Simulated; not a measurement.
# CrS, a composed functional: a self-consistent calculation at fixed positions

Program: an electronic-structure code (development build), plane waves with its own PAW datasets. The cell is a known structure type with other elements put in, then strained and with its atoms displaced. It was generated, and needn't be a real material.

## Input

Lengths are in Å, energies in eV and positions fractional. Keys for the starting density, mixing and convergence are left out.

```yaml
crystal:
  lattice:
    - [-0.001301, 2.457909, 2.432931]
    - [2.457198, -0.014614, 2.446243]
    - [2.42568, 2.439704, 0.016904]
  atoms:
    - { symbol: Cr, position: [0.979395, 0.023169, 0.979677] }
    - { symbol: S, position: [0.517512, 0.486164, 0.494034] }
kpoints:
  mp_grid: { grid: [6, 6, 6], shift: [0.0, 0.5, 0.0] }
magnetization:
  spin_polarized: false
scf:
  occupations: { method: fermi_dirac }
  lower_state_search: "off"
hamiltonian:
  pseudopotentials: { kind: paw }
  xc:
    exchange: { pbe: { weight: 1.0, kappa: 1.044, mu: 0.1985 } }
    correlation: pbe
basis:
  ecutwfc: 420
```

## Result

- Free energy: -4271.6644 eV per cell, -2135.8322 eV per atom (its zero depends on the PAW datasets)
- Energy extrapolated to zero smearing: -4271.5838 eV per cell
- Valence electrons: 20
- k-points at the start of the run: 108
- Spin: not polarised

Electrons near each atom are the smooth valence density's integral over a sphere (radii in Å: Cr 1.40, S 1.32). The spheres may overlap, only waves up to 11 Å⁻¹ are summed, and the values aren't ionic charges.

| Atom | Electrons |
|---|---|
| Cr 1 | 13.43 |
| S 2 | 5.59 |

Long-wave Fourier components of the smooth valence density, as the integral over the cell of the density times exp(-iG·r), in electrons:

| h k l | d, Å | Re | Im |
|---|---|---|---|
| 0 1 0 | 2.844 | 6.59 | -1.57 |
| 1 0 0 | 2.823 | 6.60 | 1.47 |
| 1 1 1 | 2.821 | 6.61 | 0.99 |
| 0 0 1 | 2.795 | 6.58 | 1.07 |
| 1 0 1 | 2.456 | 9.46 | 1.95 |
| 0 1 1 | 2.442 | 9.65 | 0.05 |
| 1 1 0 | 2.431 | 9.61 | -0.17 |
| 1 -1 0 | 1.743 | 5.74 | 1.46 |
| 1 2 1 | 1.734 | 5.90 | -0.16 |
| 2 1 1 | 1.729 | 5.71 | 1.30 |
| 0 1 -1 | 1.726 | 5.65 | -1.48 |
| 1 1 2 | 1.720 | 5.66 | 1.32 |
| 1 0 -1 | 1.712 | 5.78 | -0.03 |
| 1 -1 1 | 1.485 | 4.14 | 1.70 |

This state isn't known to be the ground state. Spin polarisation was switched off, and a magnetic state may lie much lower.
